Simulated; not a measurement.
# Sr2ZnN2, a composed functional: a self-consistent calculation at fixed positions

Program: an electronic-structure code (development build), plane waves with its own PAW datasets. The cell is a known structure type with other elements put in, at an estimated volume. It was generated, and needn't be a real material.

## Input

Lengths are in Å, energies in eV and positions fractional. Keys for the starting density, mixing and convergence are left out.

```yaml
crystal:
  lattice:
    - [0.0, 4.044201, 0.0]
    - [4.044201, 0.0, 0.0]
    - [2.0221, 2.0221, -6.358025]
  atoms:
    - { symbol: Sr, position: [0.3443, 0.3443, 0.3114] }
    - { symbol: Sr, position: [0.6557, 0.6557, 0.6886] }
    - { symbol: Zn, position: [0.0, 0.0, 0.0] }
    - { symbol: "N", position: [0.1411, 0.1411, 0.7178] }
    - { symbol: "N", position: [0.8589, 0.8589, 0.2822] }
kpoints:
  mp_grid: { grid: [3, 3, 2], shift: [0, 0, 0] }
magnetization:
  spin_polarized: false
scf:
  occupations: { method: fermi_dirac }
hamiltonian:
  pseudopotentials: { kind: paw }
  xc:
    exchange: hjs_pbesol
    correlation: pbesol
    exx: { coeff: 0.297, omega: 0.23 }
basis:
  ecutwfc: 420
```

## Result

The hybrid ran on the mesh above. Its free energy and density were then corrected to a 5×5×3 mesh, by adding the change that a PBEsol run showed between the two meshes.

- Free energy: -11081.8296 eV per cell, -2216.3659 eV per atom (its zero depends on the PAW datasets)
- Valence electrons: 42
- k-points at the start of the run: 8
- Spin: not polarised

Electrons near each atom are the smooth valence density's integral over a sphere (radii in Å: Sr 1.40, Zn 1.40, N 1.02). The spheres may overlap, only waves up to 11 Å⁻¹ are summed, and the values aren't ionic charges.

| Atom | Electrons |
|---|---|
| Sr 1 | 8.02 |
| Sr 2 | 8.02 |
| Zn 3 | 12.17 |
| N 4 | 4.76 |
| N 5 | 4.76 |

Long-wave Fourier components of the smooth valence density, as its integral over the cell times exp(-iG·r), in electrons:

| h k l | d, Å | Re | Im |
|---|---|---|---|
| 0 0 1 | 6.358 | 2.78 | 0.00 |
| 0 1 0 | 3.854 | 8.20 | 0.00 |
| 0 1 1 | 3.854 | 8.20 | 0.00 |
| 1 0 0 | 3.854 | 8.20 | 0.00 |
| 1 0 1 | 3.854 | 8.20 | 0.00 |
| 0 0 2 | 3.179 | -5.59 | 0.00 |
| 0 1 2 | 2.926 | 11.1 | 0.00 |
| 0 1 -1 | 2.926 | 11.1 | 0.00 |
| 1 0 2 | 2.926 | 11.1 | 0.00 |
| 1 0 -1 | 2.926 | 11.1 | 0.00 |
| 1 1 1 | 2.860 | 23.6 | 0.00 |
| 1 -1 0 | 2.860 | 23.6 | 0.00 |
| 1 1 0 | 2.608 | 3.54 | 0.00 |
| 1 1 2 | 2.608 | 3.54 | 0.00 |

This state isn't known to be the ground state.
